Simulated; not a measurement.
# Y2As2Br8, a composed functional: a self-consistent calculation at fixed positions

Program: an electronic-structure code (development build), plane waves with its own PAW datasets. The cell is a known structure type with other elements put in, at an estimated volume. It was generated, and needn't be a real material.

## Input

Lengths are in Å, energies in eV and positions fractional. Keys for the starting density, mixing and convergence are left out.

```yaml
crystal:
  lattice:
    - [-4.500517, 4.500517, 4.094883]
    - [4.500517, -4.500517, 4.094883]
    - [4.500517, 4.500517, -4.094883]
  atoms:
    - { symbol: "Y", position: [0.0, 0.0, 0.0] }
    - { symbol: "Y", position: [0.75, 0.25, 0.5] }
    - { symbol: As, position: [0.5, 0.5, 0.0] }
    - { symbol: As, position: [0.25, 0.75, 0.5] }
    - { symbol: Br, position: [0.477, 0.301, 0.176] }
    - { symbol: Br, position: [0.051, 0.375, 0.324] }
    - { symbol: Br, position: [0.125, 0.301, 0.824] }
    - { symbol: Br, position: [0.051, 0.727, 0.676] }
    - { symbol: Br, position: [0.273, 0.949, 0.324] }
    - { symbol: Br, position: [0.699, 0.523, 0.824] }
    - { symbol: Br, position: [0.625, 0.949, 0.676] }
    - { symbol: Br, position: [0.699, 0.875, 0.176] }
kpoints:
  mp_grid: { grid: [3, 3, 3], shift: [0.5, 0.5, 0.5] }
magnetization:
  spin_polarized: false
scf:
  occupations: { method: fermi_dirac }
  lower_state_search: "off"
hamiltonian:
  pseudopotentials: { kind: paw }
  xc:
    exchange: { pbe: { weight: 1.0, kappa: 0.637, mu: 0.2429 } }
    correlation: lda
basis:
  ecutwfc: 420
```

## Result

- Free energy: -40260.2796 eV per cell, -3355.0233 eV per atom (its zero depends on the PAW datasets)
- Energy extrapolated to zero smearing: -40260.1425 eV per cell
- Valence electrons: 108
- k-points at the start of the run: 6
- Spin: not polarised

Electrons near each atom are the smooth valence density's integral over a sphere (radii in Å: Y 1.40, As 1.40, Br 1.40). The spheres may overlap, only waves up to 11 Å⁻¹ are summed, and the values aren't ionic charges.

| Atom | Electrons |
|---|---|
| Y 1 | 8.87 |
| Y 2 | 8.87 |
| As 3 | 14.66 |
| As 4 | 14.66 |
| Br 5 | 6.32 |
| Br 6 | 6.32 |
| Br 7 | 6.32 |
| Br 8 | 6.32 |
| Br 9 | 6.32 |
| Br 10 | 6.32 |
| Br 11 | 6.32 |
| Br 12 | 6.32 |

Long-wave Fourier components of the smooth valence density, as its integral over the cell times exp(-iG·r), in electrons:

| h k l | d, Å | Re | Im |
|---|---|---|---|
| 0 1 0 | 6.058 | -3.84 | 3.84 |
| 0 1 -1 | 6.058 | -3.84 | -3.84 |
| 1 0 0 | 6.058 | -3.84 | -3.84 |
| 1 0 -1 | 6.058 | -3.84 | 3.84 |
| 1 -1 1 | 4.500 | 46.7 | 0.00 |
| 1 -1 -1 | 4.500 | 46.7 | 0.00 |
| 0 1 1 | 3.613 | -12.1 | -12.1 |
| 0 1 -2 | 3.613 | -12.1 | 12.1 |
| 1 0 1 | 3.613 | -12.1 | 12.1 |
| 1 0 -2 | 3.613 | -12.1 | -12.1 |
| 1 -2 0 | 3.613 | -12.1 | 12.1 |
| 1 -2 1 | 3.613 | -12.1 | -12.1 |
| 2 -1 0 | 3.613 | -12.1 | 12.1 |
| 2 -1 -1 | 3.613 | -12.1 | -12.1 |

This state isn't known to be the ground state.
